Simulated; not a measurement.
# Sr2MoTaO6, PBE: a self-consistent calculation at fixed positions

Program: an electronic-structure code (development build), plane waves with its own PAW datasets. The cell is a known structure type with other elements put in, then strained and with its atoms displaced. It was generated, and needn't be a real material.

## Input

Lengths are in Å, energies in eV and positions fractional. Keys for the starting density, mixing and convergence are left out.

```yaml
crystal:
  lattice:
    - [-2.647098, 2.819881, 3.875439]
    - [2.725965, -2.73695, 3.881009]
    - [2.684147, 2.774001, -3.816654]
  atoms:
    - { symbol: Sr, position: [0.248089, 0.753087, 0.506949] }
    - { symbol: Sr, position: [0.759918, 0.249117, 0.5029] }
    - { symbol: Mo, position: [0.998143, 0.001242, 0.994139] }
    - { symbol: Ta, position: [0.495184, 0.494483, 0.998372] }
    - { symbol: O, position: [0.245725, 0.284402, 0.028251] }
    - { symbol: O, position: [0.743074, 0.708984, 0.950138] }
    - { symbol: O, position: [0.199689, 0.234177, 0.503158] }
    - { symbol: O, position: [0.267176, 0.774984, 0.970401] }
    - { symbol: O, position: [0.801669, 0.768941, 0.500237] }
    - { symbol: O, position: [0.731987, 0.232717, 0.030966] }
kpoints:
  mp_grid: { grid: [4, 4, 5], shift: [0.0, 0.0, 0.5] }
magnetization:
  spin_polarized: false
scf:
  occupations: { method: gaussian, width: 0.1016 }
  lower_state_search: "off"
hamiltonian:
  pseudopotentials: { kind: paw }
  xc: pbe
total_charge: -1
basis:
  ecutwfc: 420
```

## Result

- Free energy: -25375.4773 eV per cell, -2537.5477 eV per atom (its zero depends on the PAW datasets)
- Energy extrapolated to zero smearing: -25375.4689 eV per cell
- Valence electrons: 84
- k-points at the start of the run: 42
- Spin: not polarised

Electrons near each atom are the smooth valence density's integral over a sphere (radii in Å: Sr 1.40, Mo 1.40, Ta 1.40, O 0.95). The spheres may overlap, only waves up to 11 Å⁻¹ are summed, and the values aren't ionic charges.

| Atom | Electrons |
|---|---|
| Sr 1 | 8.23 |
| Sr 2 | 8.24 |
| Mo 3 | 13.99 |
| Ta 4 | 12.48 |
| O 5 | 5.89 |
| O 6 | 5.85 |
| O 7 | 5.85 |
| O 8 | 5.87 |
| O 9 | 5.86 |
| O 10 | 5.88 |

Long-wave Fourier components of the smooth valence density, as its integral over the cell times exp(-iG·r), in electrons:

| h k l | d, Å | Re | Im |
|---|---|---|---|
| 1 0 0 | 4.582 | 3.85 | -0.18 |
| 0 1 -1 | 4.491 | 3.44 | -0.74 |
| 0 1 0 | 4.482 | 1.47 | -0.48 |
| 1 0 -1 | 4.391 | -3.57 | -0.56 |
| 0 0 1 | 3.914 | 15.7 | 1.57 |
| 1 1 -1 | 3.877 | 14.2 | 0.08 |
| 1 -1 0 | 3.863 | 15.7 | 0.30 |
| 1 1 0 | 2.797 | 13.9 | -0.40 |
| 1 -1 1 | 2.796 | 13.4 | 0.58 |
| 0 2 -1 | 2.738 | 13.5 | 0.61 |
| 2 0 -1 | 2.735 | 11.9 | -0.03 |
| 1 1 -2 | 2.713 | 12.0 | 0.53 |
| 1 -1 -1 | 2.704 | 11.8 | -0.90 |
| 1 0 1 | 2.397 | -2.79 | -0.06 |

This state isn't known to be the ground state.
